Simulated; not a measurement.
# Dy4, PBE: a self-consistent calculation at fixed positions

Program: an electronic-structure code (development build), plane waves with its own PAW datasets. The cell is strained, with displaced atoms. It was generated, and needn't be a real material.

## Input

Lengths are in Å, energies in eV and positions fractional. Keys for the starting density, mixing and convergence are left out.

```yaml
crystal:
  lattice:
    - [5.420703, 3.110536, 0.02768]
    - [-1.823568, 3.139404, 0.011598]
    - [1.811216, 3.153339, 5.652456]
  atoms:
    - { symbol: Dy, position: [0.067189, 0.30995, 0.238639] }
    - { symbol: Dy, position: [0.535613, 0.810027, 0.258957] }
    - { symbol: Dy, position: [0.401142, 0.145517, 0.794039] }
    - { symbol: Dy, position: [0.965965, 0.63642, 0.715919] }
kpoints:
  mp_grid: { grid: [4, 5, 3], shift: [0.0, 0.5, 0.5] }
magnetization:
  spin_polarized: false
scf:
  occupations: { method: fermi_dirac }
  lower_state_search: "off"
hamiltonian:
  pseudopotentials: { kind: paw }
  xc: pbe
basis:
  ecutwfc: 420
```

## Result

- Free energy: -42407.2136 eV per cell, -10601.8034 eV per atom (its zero depends on the PAW datasets)
- Energy extrapolated to zero smearing: -42405.7486 eV per cell
- Valence electrons: 80
- k-points at the start of the run: 31
- Spin: not polarised

Electrons near each atom are the smooth valence density's integral over a sphere (radii in Å: Dy 1.40). The spheres may overlap, only waves up to 11 Å⁻¹ are summed, and the values aren't ionic charges.

| Atom | Electrons |
|---|---|
| Dy 1 | 17.98 |
| Dy 2 | 17.90 |
| Dy 3 | 17.96 |
| Dy 4 | 17.93 |

Long-wave Fourier components of the smooth valence density, as its integral over the cell times exp(-iG·r), in electrons:

| h k l | d, Å | Re | Im |
|---|---|---|---|
| 0 0 1 | 5.633 | 1.31 | -0.98 |
| 1 0 1 | 5.486 | -2.48 | -0.18 |
| 1 0 0 | 5.444 | 1.73 | -9.54 |
| 0 1 1 | 3.462 | 3.93 | -7.65 |
| 0 1 0 | 3.449 | -0.59 | -0.49 |
| 1 0 2 | 3.232 | 2.40 | -7.79 |
| 1 0 -1 | 3.206 | -6.27 | -6.40 |
| 1 -1 0 | 3.147 | -8.04 | 1.43 |
| 1 1 1 | 3.132 | -32.4 | -6.19 |
| 2 0 1 | 3.125 | -33.8 | -2.87 |
| 0 0 2 | 2.816 | -45.1 | 0.96 |
| 1 1 2 | 2.749 | 34.4 | 6.96 |
| 1 -1 -1 | 2.748 | -43.9 | 3.85 |
| 1 -1 1 | 2.746 | 46.3 | -5.53 |

This state isn't known to be the ground state.
